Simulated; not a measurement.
# Y2Rh4, PBE +U with spin-orbit coupling: a self-consistent calculation at fixed positions

Program: an electronic-structure code (development build), plane waves with its own PAW datasets. The cell is a known structure type with other elements put in, at an estimated volume. It was generated, and needn't be a real material.

## Input

Lengths are in Å, energies in eV and positions fractional. Keys for the starting density, mixing and convergence are left out.

```yaml
crystal:
  lattice:
    - [0.0, 3.684776, 3.684776]
    - [3.684776, 0.0, 3.684776]
    - [3.684776, 3.684776, 0.0]
  atoms:
    - { symbol: "Y", position: [0.0, 0.0, 0.0] }
    - { symbol: "Y", position: [0.25, 0.25, 0.25] }
    - { symbol: Rh, position: [0.625, 0.625, 0.625] }
    - { symbol: Rh, position: [0.125, 0.625, 0.625] }
    - { symbol: Rh, position: [0.625, 0.625, 0.125] }
    - { symbol: Rh, position: [0.625, 0.125, 0.625] }
kpoints:
  mp_grid: { grid: [4, 4, 4], shift: [0.0, 0.0, 0.0] }
magnetization:
  noncollinear: true
  spin_orbit: true
scf:
  occupations: { method: gaussian, width: 0.0579 }
hamiltonian:
  pseudopotentials: { kind: paw_fr }
  xc: pbe
  hubbard:
    projectors: all-electron-ortho-atomic
    sites: [{ species: Rh, l: d, u: 5.58, j: 0.47 }]
basis:
  ecutwfc: 420
```

## Result

- Free energy: -33307.9547 eV per cell, -5551.3258 eV per atom (its zero depends on the PAW datasets)
- Energy extrapolated to zero smearing: -33307.9504 eV per cell
- Valence electrons: 90
- k-points at the start of the run: 8
- Spin: spinor wavefunctions, with every site's spin moment under 0.01 μB

Electrons near each atom are the smooth valence density's integral over a sphere (radii in Å: Y 1.40, Rh 1.40). The spheres may overlap, only waves up to 11 Å⁻¹ are summed, and the values aren't ionic charges.

| Atom | Electrons |
|---|---|
| Y 1 | 8.97 |
| Y 2 | 8.97 |
| Rh 3 | 16.62 |
| Rh 4 | 16.62 |
| Rh 5 | 16.62 |
| Rh 6 | 16.62 |

Eigenvalues of the Hubbard occupation matrices (spin and orbital together):

- Rh 3 4d: 0.78 0.78 0.79 0.79 0.87 0.87 0.90 0.90 0.91 0.91
- Rh 4 4d: 0.78 0.78 0.79 0.79 0.87 0.87 0.90 0.90 0.91 0.91
- Rh 5 4d: 0.78 0.78 0.79 0.79 0.87 0.87 0.90 0.90 0.91 0.91
- Rh 6 4d: 0.78 0.78 0.79 0.79 0.87 0.87 0.90 0.90 0.91 0.91

Long-wave Fourier components of the smooth valence density, as its integral over the cell times exp(-iG·r), in electrons:

| h k l | d, Å | Re | Im |
|---|---|---|---|
| 0 0 1 | 4.255 | -11.8 | 11.8 |
| 0 1 0 | 4.255 | -11.8 | 11.8 |
| 1 0 0 | 4.255 | -11.8 | 11.8 |
| 1 1 1 | 4.255 | -11.8 | -11.8 |
| 0 1 -1 | 2.606 | 8.62 | 0.00 |
| 1 0 -1 | 2.606 | 8.62 | 0.00 |
| 1 1 2 | 2.606 | 8.62 | 0.00 |
| 1 2 1 | 2.606 | 8.62 | 0.00 |
| 1 -1 0 | 2.606 | 8.62 | 0.00 |
| 2 1 1 | 2.606 | 8.62 | 0.00 |
| 0 1 2 | 2.222 | 14.5 | 14.5 |
| 0 2 1 | 2.222 | 14.5 | 14.5 |
| 1 0 2 | 2.222 | 14.5 | 14.5 |
| 1 -1 1 | 2.222 | 14.5 | -14.5 |

This state isn't known to be the ground state.
